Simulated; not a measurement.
# Ag2Cd4Ga2S8, a composed functional: a self-consistent calculation at fixed positions

Program: an electronic-structure code (development build), plane waves with its own PAW datasets. The cell is strained, with displaced atoms. It was generated, and needn't be a real material.

## Input

Lengths are in Å, energies in eV and positions fractional. Keys for the starting density, mixing and convergence are left out.

```yaml
crystal:
  lattice:
    - [7.989727, -0.001316, -0.094566]
    - [-0.001122, 6.690406, 0.044152]
    - [-0.076696, 0.042001, 6.489128]
  atoms:
    - { symbol: Ag, position: [0.993552, 0.333244, 0.50846] }
    - { symbol: Ag, position: [0.476193, 0.656723, 0.01309] }
    - { symbol: Cd, position: [0.244507, 0.839627, 0.520965] }
    - { symbol: Cd, position: [0.249328, 0.166371, 0.009473] }
    - { symbol: Cd, position: [0.74959, 0.822872, 0.511686] }
    - { symbol: Cd, position: [0.754554, 0.167402, 0.00685] }
    - { symbol: Ga, position: [0.512862, 0.329121, 0.519395] }
    - { symbol: Ga, position: [0.015872, 0.689118, 0.001574] }
    - { symbol: S, position: [0.26412, 0.18119, 0.390071] }
    - { symbol: S, position: [0.262735, 0.824391, 0.897397] }
    - { symbol: S, position: [0.751526, 0.196538, 0.381284] }
    - { symbol: S, position: [0.755539, 0.819546, 0.888908] }
    - { symbol: S, position: [0.994734, 0.669118, 0.360801] }
    - { symbol: S, position: [0.50459, 0.318368, 0.877369] }
    - { symbol: S, position: [0.508253, 0.648851, 0.39097] }
    - { symbol: S, position: [0.997397, 0.350145, 0.89404] }
kpoints:
  mp_grid: { grid: [3, 3, 3], shift: [0.5, 0.0, 0.5] }
magnetization:
  spin_polarized: false
scf:
  occupations: { method: fermi_dirac }
  lower_state_search: "off"
hamiltonian:
  pseudopotentials: { kind: paw }
  xc: { exchange: r2scan, correlation: pbe }
basis:
  ecutwfc: 500
```

## Result

- Free energy: -63115.5411 eV per cell, -3944.7213 eV per atom (its zero depends on the PAW datasets)
- Energy extrapolated to zero smearing: -63115.5411 eV per cell
- Valence electrons: 192
- k-points at the start of the run: 14
- Spin: not polarised

Electrons near each atom are the smooth valence density's integral over a sphere (radii in Å: Ag 1.40, Cd 1.40, Ga 1.40, S 1.32). The spheres may overlap, only waves up to 11 Å⁻¹ are summed, and the values aren't ionic charges.

| Atom | Electrons |
|---|---|
| Ag 1 | 18.27 |
| Ag 2 | 18.36 |
| Cd 3 | 18.80 |
| Cd 4 | 18.88 |
| Cd 5 | 18.86 |
| Cd 6 | 18.95 |
| Ga 7 | 12.17 |
| Ga 8 | 12.11 |
| S 9 | 5.49 |
| S 10 | 5.73 |
| S 11 | 5.57 |
| S 12 | 5.46 |
| S 13 | 5.52 |
| S 14 | 5.57 |
| S 15 | 5.53 |
| S 16 | 5.51 |

Long-wave Fourier components of the smooth valence density, as the integral over the cell of the density times exp(-iG·r), in electrons:

| h k l | d, Å | Re | Im |
|---|---|---|---|
| 1 0 0 | 7.988 | 0.72 | -1.38 |
| 0 1 0 | 6.690 | 5.15 | -0.36 |
| 0 0 1 | 6.487 | 0.91 | 1.80 |
| 1 -1 0 | 5.129 | -1.58 | 5.23 |
| 1 1 0 | 5.129 | 5.44 | -8.21 |
| 1 0 -1 | 5.095 | -9.73 | -5.18 |
| 1 0 1 | 4.979 | -8.70 | -5.29 |
| 0 1 1 | 4.688 | -0.19 | -8.64 |
| 0 1 -1 | 4.627 | 2.64 | -11.0 |
| 1 -1 -1 | 4.074 | 1.48 | 4.89 |
| 1 1 -1 | 4.033 | 9.25 | 4.04 |
| 1 1 1 | 4.013 | 7.96 | 4.26 |
| 2 0 0 | 3.994 | -13.4 | 2.93 |
| 1 -1 1 | 3.975 | 4.21 | 2.18 |

This state isn't known to be the ground state.
